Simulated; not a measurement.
# RhTiSb, LDA with spin-orbit coupling: a self-consistent calculation at fixed positions

Program: an electronic-structure code (development build), plane waves with its own PAW datasets. The cell is a known structure type with other elements put in, at an estimated volume. It was generated, and needn't be a real material.

## Input

Lengths are in Å, energies in eV and positions fractional. Keys for the starting density, mixing and convergence are left out.

```yaml
crystal:
  lattice:
    - [0.0, 2.985265, 2.985265]
    - [2.985265, 0.0, 2.985265]
    - [2.985265, 2.985265, 0.0]
  atoms:
    - { symbol: Rh, position: [0.0, 0.0, 0.0] }
    - { symbol: Ti, position: [0.25, 0.25, 0.25] }
    - { symbol: Sb, position: [0.75, 0.75, 0.75] }
kpoints:
  mp_grid: { grid: [5, 5, 5], shift: [0.0, 0.0, 0.0] }
magnetization:
  noncollinear: true
  spin_orbit: true
scf:
  occupations: { method: methfessel_paxton, width: 0.1209 }
hamiltonian:
  pseudopotentials: { kind: paw_fr }
  xc: lda
basis:
  ecutwfc: 420
```

## Result

- Free energy: -15071.4466 eV per cell, -5023.8155 eV per atom (its zero depends on the PAW datasets)
- Energy extrapolated to zero smearing: -15071.4466 eV per cell
- Valence electrons: 44
- k-points at the start of the run: 10
- Spin: spinor wavefunctions, with every site's spin moment under 0.01 μB

Electrons near each atom are the smooth valence density's integral over a sphere (radii in Å: Rh 1.40, Ti 1.40, Sb 1.40). The spheres may overlap, only waves up to 11 Å⁻¹ are summed, and the values aren't ionic charges.

| Atom | Electrons |
|---|---|
| Rh 1 | 16.80 |
| Ti 2 | 11.05 |
| Sb 3 | 13.51 |

Long-wave Fourier components of the smooth valence density, as the integral over the cell of the density times exp(-iG·r), in electrons:

| h k l | d, Å | Re | Im |
|---|---|---|---|
| 0 0 1 | 3.447 | 11.9 | 1.81 |
| 0 1 0 | 3.447 | 11.9 | 1.81 |
| 1 0 0 | 3.447 | 11.9 | 1.81 |
| 1 1 1 | 3.447 | 11.9 | -1.81 |
| 0 1 1 | 2.985 | -5.42 | 0.00 |
| 1 0 1 | 2.985 | -5.42 | 0.00 |
| 1 1 0 | 2.985 | -5.42 | 0.00 |
| 0 1 -1 | 2.111 | 18.5 | 0.00 |
| 1 0 -1 | 2.111 | 18.5 | 0.00 |
| 1 1 2 | 2.111 | 18.5 | 0.00 |
| 1 2 1 | 2.111 | 18.5 | 0.00 |
| 1 -1 0 | 2.111 | 18.5 | 0.00 |
| 2 1 1 | 2.111 | 18.5 | 0.00 |
| 0 1 2 | 1.800 | 5.44 | -0.95 |

This state isn't known to be the ground state.
